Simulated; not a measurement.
# Sr2Cu3Cl2O4, PBE: a self-consistent calculation at fixed positions

Program: an electronic-structure code (development build), plane waves with its own PAW datasets. The cell is strained, with displaced atoms. It was generated, and needn't be a real material.

## Input

Lengths are in Å, energies in eV and positions fractional. Keys for the starting density, mixing and convergence are left out.

```yaml
crystal:
  lattice:
    - [0.014308, 5.456211, 0.006932]
    - [5.447308, 0.014308, 0.007904]
    - [2.721698, 2.72727, -6.280691]
  atoms:
    - { symbol: Sr, position: [0.34159, 0.349938, 0.273589] }
    - { symbol: Sr, position: [0.63505, 0.670346, 0.707601] }
    - { symbol: Cu, position: [0.567215, 0.035851, 0.999821] }
    - { symbol: Cu, position: [0.987585, 0.508634, 0.017843] }
    - { symbol: Cu, position: [0.061156, 0.01076, 0.949918] }
    - { symbol: Cl, position: [0.731725, 0.267044, 0.491678] }
    - { symbol: Cl, position: [0.190873, 0.732045, 0.527878] }
    - { symbol: O, position: [0.285995, 0.198491, 0.001084] }
    - { symbol: O, position: [0.212926, 0.745813, 0.991167] }
    - { symbol: O, position: [0.714854, 0.774533, 0.007204] }
    - { symbol: O, position: [0.778399, 0.237755, 0.991334] }
kpoints:
  mp_grid: { grid: [4, 4, 3], shift: [0.0, 0.0, 0.5] }
magnetization:
  spin_polarized: false
scf:
  occupations: { method: fermi_dirac }
  lower_state_search: "off"
hamiltonian:
  pseudopotentials: { kind: paw }
  xc: pbe
basis:
  ecutwfc: 420
```

## Result

- Free energy: -31395.2373 eV per cell, -2854.1125 eV per atom (its zero depends on the PAW datasets)
- Energy extrapolated to zero smearing: -31395.1755 eV per cell
- Valence electrons: 115
- k-points at the start of the run: 26
- Spin: not polarised

Electrons near each atom are the smooth valence density's integral over a sphere (radii in Å: Sr 1.40, Cu 1.40, Cl 1.28, O 0.95). The spheres may overlap, only waves up to 11 Å⁻¹ are summed, and the values aren't ionic charges.

| Atom | Electrons |
|---|---|
| Sr 1 | 8.02 |
| Sr 2 | 8.01 |
| Cu 3 | 21.27 |
| Cu 4 | 19.36 |
| Cu 5 | 19.91 |
| Cl 6 | 6.24 |
| Cl 7 | 6.25 |
| O 8 | 5.72 |
| O 9 | 5.90 |
| O 10 | 5.82 |
| O 11 | 5.91 |

Long-wave Fourier components of the smooth valence density, as the integral over the cell of the density times exp(-iG·r), in electrons:

| h k l | d, Å | Re | Im |
|---|---|---|---|
| 0 0 1 | 6.288 | 59.5 | 4.37 |
| 1 0 0 | 5.010 | 9.80 | 1.66 |
| 0 1 0 | 5.004 | 10.5 | -3.24 |
| 1 0 1 | 5.001 | 8.99 | 4.11 |
| 0 1 1 | 4.993 | 8.99 | 3.43 |
| 1 1 1 | 3.865 | -10.6 | 8.62 |
| 1 -1 0 | 3.845 | -14.5 | -5.12 |
| 1 0 -1 | 3.328 | 19.8 | -1.20 |
| 0 1 -1 | 3.327 | 27.3 | -10.7 |
| 1 0 2 | 3.320 | 24.1 | 9.53 |
| 0 1 2 | 3.317 | 25.2 | 9.31 |
| 1 1 0 | 3.298 | -9.69 | 3.96 |
| 1 1 2 | 3.287 | -4.85 | 17.1 |
| 1 -1 1 | 3.281 | -10.5 | 2.21 |

This state isn't known to be the ground state.
